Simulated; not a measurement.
# SnMnRu2, r2SCAN: a self-consistent calculation at fixed positions

Program: an electronic-structure code (development build), plane waves with its own PAW datasets. The cell is a known structure type with other elements put in, at an estimated volume. It was generated, and needn't be a real material.

## Input

Lengths are in Å, energies in eV and positions fractional. Keys for the starting density, mixing and convergence are left out.

```yaml
crystal:
  lattice:
    - [0.0, 3.081312, 3.081312]
    - [3.081312, 0.0, 3.081312]
    - [3.081312, 3.081312, 0.0]
  atoms:
    - { symbol: Sn, position: [0.5, 0.5, 0.5] }
    - { symbol: Mn, position: [0.0, 0.0, 0.0] }
    - { symbol: Ru, position: [0.25, 0.25, 0.25] }
    - { symbol: Ru, position: [0.75, 0.75, 0.75] }
kpoints:
  mp_grid: { grid: [5, 5, 5], shift: [0.0, 0.0, 0.0] }
magnetization:
  spin_polarized: false
scf:
  occupations: { method: fermi_dirac }
  lower_state_search: "off"
hamiltonian:
  pseudopotentials: { kind: paw }
  xc: r2scan
basis:
  ecutwfc: 500
```

## Result

- Free energy: -21722.8152 eV per cell, -5430.7038 eV per atom (its zero depends on the PAW datasets)
- Energy extrapolated to zero smearing: -21722.7163 eV per cell
- Valence electrons: 61
- k-points at the start of the run: 10
- Spin: not polarised

Electrons near each atom are the smooth valence density's integral over a sphere (radii in Å: Sn 1.40, Mn 1.40, Ru 1.40). The spheres may overlap, only waves up to 11 Å⁻¹ are summed, and the values aren't ionic charges.

| Atom | Electrons |
|---|---|
| Sn 1 | 12.69 |
| Mn 2 | 14.64 |
| Ru 3 | 15.29 |
| Ru 4 | 15.29 |

Long-wave Fourier components of the smooth valence density, as its integral over the cell times exp(-iG·r), in electrons:

| h k l | d, Å | Re | Im |
|---|---|---|---|
| 0 0 1 | 3.558 | 2.13 | 0.00 |
| 0 1 0 | 3.558 | 2.13 | 0.00 |
| 1 0 0 | 3.558 | 2.13 | 0.00 |
| 1 1 1 | 3.558 | 2.13 | 0.00 |
| 0 1 1 | 3.081 | -0.89 | 0.00 |
| 1 0 1 | 3.081 | -0.89 | 0.00 |
| 1 1 0 | 3.081 | -0.89 | 0.00 |
| 1 2 1 | 2.179 | 27.1 | 0.00 |
| 2 1 1 | 2.179 | 27.1 | 0.00 |
| 0 1 -1 | 2.179 | 27.1 | 0.00 |
| 1 0 -1 | 2.179 | 27.1 | 0.00 |
| 1 1 2 | 2.179 | 27.1 | 0.00 |
| 1 -1 0 | 2.179 | 27.1 | 0.00 |
| 0 1 2 | 1.858 | 2.17 | 0.00 |

This state isn't known to be the ground state.
